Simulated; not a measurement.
# SnCuSc, PBEsol: a self-consistent calculation at fixed positions

Program: an electronic-structure code (development build), plane waves with its own PAW datasets. The cell is a known structure type with other elements put in, then strained and with its atoms displaced. It was generated, and needn't be a real material.

## Input

Lengths are in Å, energies in eV and positions fractional. Keys for the starting density, mixing and convergence are left out.

```yaml
crystal:
  lattice:
    - [0.035063, 3.130002, 3.065458]
    - [3.183193, 0.012414, 3.088107]
    - [3.130006, 3.099465, 0.065601]
  atoms:
    - { symbol: Sn, position: [0.993373, 0.985345, 0.002773] }
    - { symbol: Cu, position: [0.734096, 0.754318, 0.772647] }
    - { symbol: Sc, position: [0.54316, 0.415782, 0.535481] }
kpoints:
  mp_grid: { grid: [5, 5, 5], shift: [0.5, 0.5, 0.5] }
magnetization:
  spin_polarized: false
scf:
  occupations: { method: fermi_dirac, width: 0.0143 }
  lower_state_search: "off"
hamiltonian:
  pseudopotentials: { kind: paw }
  xc: pbesol
basis:
  ecutwfc: 420
```

## Result

- Free energy: -14651.3068 eV per cell, -4883.7689 eV per atom (its zero depends on the PAW datasets)
- Energy extrapolated to zero smearing: -14651.3065 eV per cell
- Valence electrons: 44
- k-points at the start of the run: 63
- Spin: not polarised

Electrons near each atom are the smooth valence density's integral over a sphere (radii in Å: Sn 1.40, Cu 1.40, Sc 1.40). The spheres may overlap, only waves up to 11 Å⁻¹ are summed, and the values aren't ionic charges.

| Atom | Electrons |
|---|---|
| Sn 1 | 12.45 |
| Cu 2 | 18.85 |
| Sc 3 | 9.63 |

Long-wave Fourier components of the smooth valence density, as the integral over the cell of the density times exp(-iG·r), in electrons:

| h k l | d, Å | Re | Im |
|---|---|---|---|
| 1 1 1 | 3.619 | 1.04 | -14.8 |
| 0 1 0 | 3.599 | 3.62 | 12.9 |
| 1 0 0 | 3.564 | 0.84 | 17.9 |
| 0 0 1 | 3.518 | 4.52 | 16.8 |
| 0 1 1 | 3.138 | 0.05 | 5.13 |
| 1 0 1 | 3.108 | -0.68 | -2.25 |
| 1 1 0 | 3.043 | -0.28 | 1.67 |
| 1 2 1 | 2.216 | 21.8 | 2.49 |
| 1 -1 0 | 2.215 | 21.2 | -2.06 |
| 1 1 2 | 2.202 | 22.3 | -2.84 |
| 2 1 1 | 2.190 | 22.3 | 0.20 |
| 0 1 -1 | 2.159 | 20.8 | 5.03 |
| 1 0 -1 | 2.154 | 21.8 | 2.99 |
| 0 2 1 | 1.901 | 0.04 | -12.6 |

This state isn't known to be the ground state.
